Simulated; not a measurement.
# Ru2TbGe2, r2SCAN: a self-consistent calculation at fixed positions

Program: an electronic-structure code (development build), plane waves with its own PAW datasets. The cell is a slab in vacuum. It was generated, and needn't be a real material.

## Input

Lengths are in Å, energies in eV and positions fractional. Keys for the starting density, mixing and convergence are left out.

```yaml
crystal:
  lattice:
    - [4.11981, 0.0, 0.0]
    - [2.004506, -5.302837, 0.0]
    - [0.0, 0.0, 19.91796397]
  atoms:
    - { symbol: Ru, position: [0.911184, 0.237374, 0.57324956] }
    - { symbol: Ru, position: [0.32408, 0.387202, 0.46898142] }
    - { symbol: Tb, position: [0.992942, 0.971721, 0.42675045] }
    - { symbol: Ge, position: [0.695577, 0.602283, 0.49290384] }
    - { symbol: Ge, position: [0.483512, 0.06812, 0.54918197] }
kpoints:
  mp_grid: { grid: [5, 4, 1], shift: [0.5, 0.5, 0.0] }
magnetization:
  spin_polarized: true
scf:
  occupations: { method: methfessel_paxton, width: 0.011 }
hamiltonian:
  pseudopotentials: { kind: paw }
  xc: r2scan
efield:
  axis: 3
  dipole_correction: true
  amplitude: -0.272
basis:
  ecutwfc: 500
```

## Result

- Free energy: -30341.2652 eV per cell, -6068.2530 eV per atom (its zero depends on the PAW datasets)
- Energy extrapolated to zero smearing: -30341.2652 eV per cell
- Valence electrons: 79
- k-points at the start of the run: 10
- Spin: collinear
- Total spin moment of the cell: about 4.6 μB

Electrons near each atom are the smooth valence density's integral over a sphere (radii in Å: Ru 1.40, Tb 1.40, Ge 1.40). The spheres may overlap, only waves up to 11 Å⁻¹ are summed, and the values aren't ionic charges. The spin moments are the program's own, from other spheres that don't overlap.

| Atom | Electrons | Spin moment, μB |
|---|---|---|
| Ru 1 | 15.19 | -0.64 |
| Ru 2 | 15.26 | -0.52 |
| Tb 3 | 16.63 | 5.95 |
| Ge 4 | 13.24 | 0.01 |
| Ge 5 | 13.50 | 0.01 |

Long-wave Fourier components of the smooth valence density, as its integral over the cell times exp(-iG·r), in electrons:

| h k l | d, Å | Re | Im |
|---|---|---|---|
| 0 0 1 | 19.918 | -73.5 | -0.67 |
| 0 0 2 | 9.959 | 58.6 | 1.24 |
| 0 0 3 | 6.639 | -38.3 | -1.73 |
| 0 1 0 | 5.303 | 7.30 | -17.3 |
| 0 1 1 | 5.124 | 1.82 | 15.2 |
| 0 1 -1 | 5.124 | -12.4 | 15.9 |
| 0 0 4 | 4.979 | 17.7 | 2.18 |
| 0 1 2 | 4.681 | -12.5 | -11.1 |
| 0 1 -2 | 4.681 | 12.2 | -10.7 |
| 0 1 3 | 4.143 | 22.0 | 6.54 |
| 0 1 -3 | 4.143 | -7.04 | 2.62 |
| 0 0 5 | 3.984 | -0.70 | -2.64 |
| 1 0 0 | 3.854 | 3.43 | 5.42 |
| 1 1 0 | 3.827 | 3.56 | -1.90 |

A later search on this cell and these settings reached a state 3.4 meV per atom lower, so the state above isn't the ground state. An open f shell has many self-consistent states, and a run often ends in a higher one.
